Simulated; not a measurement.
# Ir4Fe2, r2SCAN: a self-consistent calculation at fixed positions

Program: an electronic-structure code (development build), plane waves with its own PAW datasets. The cell is a known structure type with other elements put in, at an estimated volume. It was generated, and needn't be a real material.

## Input

Lengths are in Å, energies in eV and positions fractional. Keys for the starting density, mixing and convergence are left out.

```yaml
crystal:
  lattice:
    - [0.0, 0.0, 4.55526897]
    - [2.79689215, -2.79689215, 2.27763498]
    - [2.79689215, 2.79689215, -2.27763498]
  atoms:
    - { symbol: Ir, position: [0.6603, 0.5, 0.8206] }
    - { symbol: Ir, position: [0.1603, 0.1794, 0.5] }
    - { symbol: Ir, position: [0.3397, 0.5, 0.1794] }
    - { symbol: Ir, position: [0.8397, 0.8206, 0.5] }
    - { symbol: Fe, position: [0.25, 0.0, 0.0] }
    - { symbol: Fe, position: [0.75, 0.0, 0.0] }
kpoints:
  mp_grid: { grid: [5, 5, 5], shift: [0.0, 0.5, 0.5] }
magnetization:
  spin_polarized: false
scf:
  occupations: { method: fermi_dirac, width: 0.029 }
  lower_state_search: "off"
hamiltonian:
  pseudopotentials: { kind: paw }
  xc: r2scan
basis:
  ecutwfc: 500
```

## Result

- Free energy: -56762.6069 eV per cell, -9460.4345 eV per atom (its zero depends on the PAW datasets)
- Energy extrapolated to zero smearing: -56762.5920 eV per cell
- Valence electrons: 100
- k-points at the start of the run: 18
- Spin: not polarised

Electrons near each atom are the smooth valence density's integral over a sphere (radii in Å: Ir 1.40, Fe 1.40). The spheres may overlap, only waves up to 11 Å⁻¹ are summed, and the values aren't ionic charges.

| Atom | Electrons |
|---|---|
| Ir 1 | 16.46 |
| Ir 2 | 16.46 |
| Ir 3 | 16.46 |
| Ir 4 | 16.46 |
| Fe 5 | 17.42 |
| Fe 6 | 17.42 |

Long-wave Fourier components of the smooth valence density, as its integral over the cell times exp(-iG·r), in electrons:

| h k l | d, Å | Re | Im |
|---|---|---|---|
| 0 1 0 | 3.955 | 12.1 | 0.00 |
| 0 0 1 | 3.955 | 12.1 | 0.00 |
| 0 1 1 | 2.797 | 6.13 | 0.00 |
| 0 1 -1 | 2.797 | 6.13 | 0.00 |
| 2 1 -1 | 2.278 | 9.34 | 0.00 |
| 1 0 -2 | 2.193 | 20.4 | 0.00 |
| 1 1 1 | 2.193 | 20.4 | 0.00 |
| 1 1 -2 | 2.193 | -20.4 | 0.00 |
| 1 2 0 | 2.193 | -20.4 | 0.00 |
| 1 2 -1 | 2.193 | 20.4 | 0.00 |
| 1 -1 0 | 2.193 | 20.4 | 0.00 |
| 1 -1 -1 | 2.193 | -20.4 | 0.00 |
| 1 0 1 | 2.193 | -20.4 | 0.00 |
| 0 2 0 | 1.978 | 20.7 | 0.00 |

This state isn't known to be the ground state.
